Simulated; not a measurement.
# Si4Tb2, PBE: a self-consistent calculation at fixed positions

Program: an electronic-structure code (development build), plane waves with its own PAW datasets. The cell is strained, with displaced atoms. It was generated, and needn't be a real material.

## Input

Lengths are in Å, energies in eV and positions fractional. Keys for the starting density, mixing and convergence are left out.

```yaml
crystal:
  lattice:
    - [3.889546, 0.009789, -4.18572]
    - [-1.955873, 3.383881, -0.018158]
    - [3.930924, -0.011532, 4.2241]
  atoms:
    - { symbol: Si, position: [0.42166, 0.64808, 0.912336] }
    - { symbol: Si, position: [0.925566, 0.677774, 0.423782] }
    - { symbol: Si, position: [0.084878, 0.348632, 0.588657] }
    - { symbol: Si, position: [0.583213, 0.342949, 0.08334] }
    - { symbol: Tb, position: [0.999629, 0.009763, 0.01706] }
    - { symbol: Tb, position: [0.51381, 0.022347, 0.486963] }
kpoints:
  mp_grid: { grid: [4, 5, 4], shift: [0.5, 0.5, 0.0] }
magnetization:
  spin_polarized: false
scf:
  occupations: { method: fermi_dirac }
  lower_state_search: "off"
hamiltonian:
  pseudopotentials: { kind: paw }
  xc: pbe
basis:
  ecutwfc: 420
```

## Result

- Free energy: -22424.1505 eV per cell, -3737.3584 eV per atom (its zero depends on the PAW datasets)
- Energy extrapolated to zero smearing: -22423.4042 eV per cell
- Valence electrons: 54
- k-points at the start of the run: 40
- Spin: not polarised

Electrons near each atom are the smooth valence density's integral over a sphere (radii in Å: Si 1.40, Tb 1.40). The spheres may overlap, only waves up to 11 Å⁻¹ are summed, and the values aren't ionic charges.

| Atom | Electrons |
|---|---|
| Si 1 | 3.81 |
| Si 2 | 3.79 |
| Si 3 | 3.82 |
| Si 4 | 3.79 |
| Tb 5 | 16.95 |
| Tb 6 | 16.95 |

Long-wave Fourier components of the smooth valence density, as its integral over the cell times exp(-iG·r), in electrons:

| h k l | d, Å | Re | Im |
|---|---|---|---|
| 0 0 1 | 5.289 | -0.09 | -2.76 |
| 1 0 0 | 5.258 | 0.07 | 1.34 |
| 1 0 -1 | 4.205 | 20.0 | -0.75 |
| 0 1 -1 | 3.557 | 0.11 | 3.51 |
| 1 -1 0 | 3.532 | 0.23 | 0.12 |
| 1 -1 1 | 3.386 | 22.7 | 1.20 |
| 1 0 1 | 3.385 | 22.2 | -1.28 |
| 0 1 0 | 3.383 | 22.0 | -2.49 |
| 0 1 -2 | 2.652 | 21.6 | -1.55 |
| 0 0 2 | 2.644 | 21.9 | -0.56 |
| 1 1 -1 | 2.643 | 21.9 | -2.73 |
| 1 -1 -1 | 2.630 | 22.2 | 1.49 |
| 2 0 0 | 2.629 | 22.1 | -1.82 |
| 2 -1 0 | 2.623 | 21.8 | 0.32 |

This state isn't known to be the ground state.
